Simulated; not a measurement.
# Ca4I2P2, PBE: a self-consistent calculation at fixed positions

Program: an electronic-structure code (development build), plane waves with its own PAW datasets. The cell is strained, with displaced atoms. It was generated, and needn't be a real material.

## Input

Lengths are in Å, energies in eV and positions fractional. Keys for the starting density, mixing and convergence are left out.

```yaml
crystal:
  lattice:
    - [6.397523, 3.708622, 0.001637]
    - [-2.132347, 3.708344, -0.004462]
    - [2.137741, 1.230387, 7.338907]
  atoms:
    - { symbol: Ca, position: [0.236096, 0.512218, 0.705092] }
    - { symbol: Ca, position: [0.790098, 0.060758, 0.686807] }
    - { symbol: Ca, position: [0.226962, 0.008047, 0.350957] }
    - { symbol: Ca, position: [0.714315, 0.534975, 0.358711] }
    - { symbol: I, position: [0.995583, 0.009959, 0.022602] }
    - { symbol: I, position: [0.507966, 0.44693, 0.027414] }
    - { symbol: P, position: [0.993243, 0.551008, 0.519808] }
    - { symbol: P, position: [0.510879, 0.992601, 0.51385] }
kpoints:
  mp_grid: { grid: [3, 4, 3], shift: [0.0, 0.0, 0.5] }
magnetization:
  spin_polarized: false
scf:
  occupations: { method: fermi_dirac }
  lower_state_search: "off"
hamiltonian:
  pseudopotentials: { kind: paw }
  xc: pbe
basis:
  ecutwfc: 420
```

## Result

- Free energy: -23815.0999 eV per cell, -2976.8875 eV per atom (its zero depends on the PAW datasets)
- Energy extrapolated to zero smearing: -23815.0998 eV per cell
- Valence electrons: 84
- k-points at the start of the run: 19
- Spin: not polarised

Electrons near each atom are the smooth valence density's integral over a sphere (radii in Å: Ca 1.40, I 1.40, P 1.39). The spheres may overlap, only waves up to 11 Å⁻¹ are summed, and the values aren't ionic charges.

| Atom | Electrons |
|---|---|
| Ca 1 | 8.47 |
| Ca 2 | 8.54 |
| Ca 3 | 8.49 |
| Ca 4 | 8.58 |
| I 5 | 15.14 |
| I 6 | 15.14 |
| P 7 | 4.71 |
| P 8 | 4.61 |

Long-wave Fourier components of the smooth valence density, as the integral over the cell of the density times exp(-iG·r), in electrons:

| h k l | d, Å | Re | Im |
|---|---|---|---|
| 0 0 1 | 7.338 | 5.05 | -1.25 |
| 1 0 0 | 7.009 | 2.17 | 1.33 |
| 1 0 1 | 6.139 | -0.13 | 3.30 |
| 1 0 -1 | 4.414 | -0.71 | -3.52 |
| 0 1 0 | 4.278 | 0.51 | -4.75 |
| 1 0 2 | 3.784 | -0.09 | 1.32 |
| 0 1 -1 | 3.699 | -1.52 | -4.69 |
| 0 1 1 | 3.692 | 1.87 | -6.31 |
| 0 0 2 | 3.669 | 14.7 | -4.02 |
| 1 1 0 | 3.658 | 22.1 | 2.47 |
| 2 0 1 | 3.647 | 23.5 | -3.30 |
| 1 -1 0 | 3.645 | 19.5 | -3.40 |
| 1 1 1 | 3.513 | 5.14 | 4.86 |
| 1 -1 1 | 3.507 | 3.23 | -8.31 |

This state isn't known to be the ground state.
